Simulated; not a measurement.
# Ca3O6H6, a composed functional: a self-consistent calculation at fixed positions

Program: an electronic-structure code (development build), plane waves with its own PAW datasets. The cell is a slab in vacuum. It was generated, and needn't be a real material.

## Input

Lengths are in Å, energies in eV and positions fractional. Keys for the starting density, mixing and convergence are left out.

```yaml
crystal:
  lattice:
    - [5.083562, 0.0, 0.0]
    - [-0.196113, 3.490794, 0.0]
    - [0.0, 0.0, 25.32696292]
  atoms:
    - { symbol: Ca, position: [0.014096, 0.911347, 0.33561071] }
    - { symbol: Ca, position: [0.001921, 0.443639, 0.45889297] }
    - { symbol: Ca, position: [0.030708, 0.91184, 0.58126762] }
    - { symbol: O, position: [0.763063, 0.429405, 0.38129196] }
    - { symbol: O, position: [0.76919, 0.911112, 0.49634133] }
    - { symbol: O, position: [0.772675, 0.411942, 0.6234606] }
    - { symbol: O, position: [0.276819, 0.890443, 0.41357811] }
    - { symbol: O, position: [0.259594, 0.448626, 0.54141251] }
    - { symbol: O, position: [0.249442, 0.931301, 0.66438929] }
    - { symbol: H, position: [0.540751, 0.366188, 0.37574657] }
    - { symbol: H, position: [0.57169, 0.903636, 0.50458128] }
    - { symbol: H, position: [0.555568, 0.424791, 0.6248635] }
    - { symbol: H, position: [0.462364, 0.913859, 0.41658698] }
    - { symbol: H, position: [0.498483, 0.397619, 0.54788846] }
    - { symbol: H, position: [0.450815, 0.906827, 0.66415268] }
kpoints:
  mp_grid: { grid: [4, 5, 1], shift: [0.5, 0.5, 0.0] }
magnetization:
  spin_polarized: false
scf:
  occupations: { method: fermi_dirac }
  lower_state_search: "off"
hamiltonian:
  pseudopotentials: { kind: paw }
  xc: { exchange: { b88: 0.6, pbe: 0.4 }, correlation: lyp }
efield:
  axis: 3
  dipole_correction: true
basis:
  ecutwfc: 420
```

## Result

- Free energy: -8976.8010 eV per cell, -598.4534 eV per atom (its zero depends on the PAW datasets)
- Energy extrapolated to zero smearing: -8976.7029 eV per cell
- Valence electrons: 72
- k-points at the start of the run: 10
- Spin: not polarised

Electrons near each atom are the smooth valence density's integral over a sphere (radii in Å: Ca 1.40, O 0.95, H 0.66). The spheres may overlap, only waves up to 11 Å⁻¹ are summed, and the values aren't ionic charges.

| Atom | Electrons |
|---|---|
| Ca 1 | 8.40 |
| Ca 2 | 8.58 |
| Ca 3 | 8.54 |
| O 4 | 5.68 |
| O 5 | 5.80 |
| O 6 | 5.61 |
| O 7 | 5.84 |
| O 8 | 5.64 |
| O 9 | 5.55 |
| H 10 | 0.70 |
| H 11 | 0.91 |
| H 12 | 0.77 |
| H 13 | 1.11 |
| H 14 | 0.59 |
| H 15 | 0.90 |

Long-wave Fourier components of the smooth valence density, as its integral over the cell times exp(-iG·r), in electrons:

| h k l | d, Å | Re | Im |
|---|---|---|---|
| 0 0 1 | 25.327 | -56.5 | -1.82 |
| 0 0 2 | 12.664 | 22.1 | 1.64 |
| 0 0 3 | 8.442 | 6.62 | -0.11 |
| 0 0 4 | 6.332 | -14.5 | -0.81 |
| 1 0 0 | 5.076 | 19.5 | -1.89 |
| 0 0 5 | 5.065 | 5.96 | 0.44 |
| 1 0 1 | 4.977 | -11.5 | -3.81 |
| 1 0 -1 | 4.977 | -18.5 | 5.20 |
| 1 0 2 | 4.711 | 1.97 | 4.46 |
| 1 0 -2 | 4.711 | 9.06 | -2.17 |
| 1 0 3 | 4.350 | 2.10 | 1.71 |
| 1 0 -3 | 4.350 | 1.04 | -3.46 |
| 0 0 6 | 4.221 | 4.20 | 0.46 |
| 1 0 4 | 3.960 | -0.76 | -7.55 |

This state isn't known to be the ground state.
